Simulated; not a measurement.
# K2Sn2Tm2, r2SCAN +U: a self-consistent calculation at fixed positions

Program: an electronic-structure code (development build), plane waves with its own PAW datasets. The cell is a known structure type with other elements put in, at an estimated volume. It was generated, and needn't be a real material.

## Input

Lengths are in Å, energies in eV and positions fractional. Keys for the starting density, mixing and convergence are left out.

```yaml
crystal:
  lattice:
    - [4.975473, 0.0, 0.0]
    - [-2.487736, 4.308889, 0.0]
    - [0.0, 0.0, 7.802663]
  symmetry: { detect: false, time_reversal: true }
  atoms:
    - { symbol: K, position: [0.6667, 0.3333, 0.30797] }
    - { symbol: K, position: [0.3334, 0.6667, 0.80797] }
    - { symbol: Sn, position: [0.6667, 0.3333, 0.72] }
    - { symbol: Sn, position: [0.3334, 0.6667, 0.22] }
    - { symbol: Tm, position: [0.0, 0.0, 0.0] }
    - { symbol: Tm, position: [0.0, 0.0, 0.5] }
kpoints:
  mp_grid: { grid: [4, 4, 3], shift: [0.0, 0.0, 0.0] }
magnetization:
  spin_polarized: false
scf:
  occupations: { method: fermi_dirac }
hamiltonian:
  pseudopotentials: { kind: paw }
  xc: r2scan
  hubbard:
    projectors: all-electron-ortho-atomic
    sites: [{ species: Tm, l: f, u_eff: 2.77 }]
basis:
  ecutwfc: 500
```

## Result

- Free energy: -41003.6720 eV per cell, -6833.9453 eV per atom (its zero depends on the PAW datasets)
- Energy extrapolated to zero smearing: -41003.4964 eV per cell
- Valence electrons: 92
- k-points at the start of the run: 26
- Spin: not polarised

Electrons near each atom are the smooth valence density's integral over a sphere (radii in Å: K 1.40, Sn 1.40, Tm 1.40). The spheres may overlap, only waves up to 11 Å⁻¹ are summed, and the values aren't ionic charges.

| Atom | Electrons |
|---|---|
| K 1 | 8.08 |
| K 2 | 8.08 |
| Sn 3 | 12.39 |
| Sn 4 | 12.39 |
| Tm 5 | 20.76 |
| Tm 6 | 20.76 |

Eigenvalues of the Hubbard occupation matrices (for one spin):

- Tm 5 4f: 0.36 1.00 1.00 1.00 1.00 1.00 1.00
- Tm 6 4f: 0.36 1.00 1.00 1.00 1.00 1.00 1.00

Long-wave Fourier components of the smooth valence density, as its integral over the cell times exp(-iG·r), in electrons:

| h k l | d, Å | Re | Im |
|---|---|---|---|
| 0 1 0 | 4.309 | 20.1 | 0.00 |
| 1 0 0 | 4.309 | 20.0 | 0.01 |
| 1 -1 0 | 4.309 | 20.1 | 0.01 |
| 0 0 2 | 3.901 | 7.91 | 0.74 |
| 0 1 1 | 3.772 | 7.00 | 6.83 |
| 0 1 -1 | 3.772 | -7.00 | 6.83 |
| 1 0 1 | 3.772 | -7.00 | -6.83 |
| 1 0 -1 | 3.772 | 7.00 | -6.83 |
| 1 -1 1 | 3.772 | 6.99 | 6.83 |
| 1 -1 -1 | 3.772 | -6.99 | 6.83 |
| 0 1 2 | 2.892 | 41.7 | -0.36 |
| 0 1 -2 | 2.892 | 41.7 | 0.36 |
| 1 0 2 | 2.892 | 41.7 | -0.36 |
| 1 0 -2 | 2.892 | 41.7 | 0.36 |

This state isn't known to be the ground state.
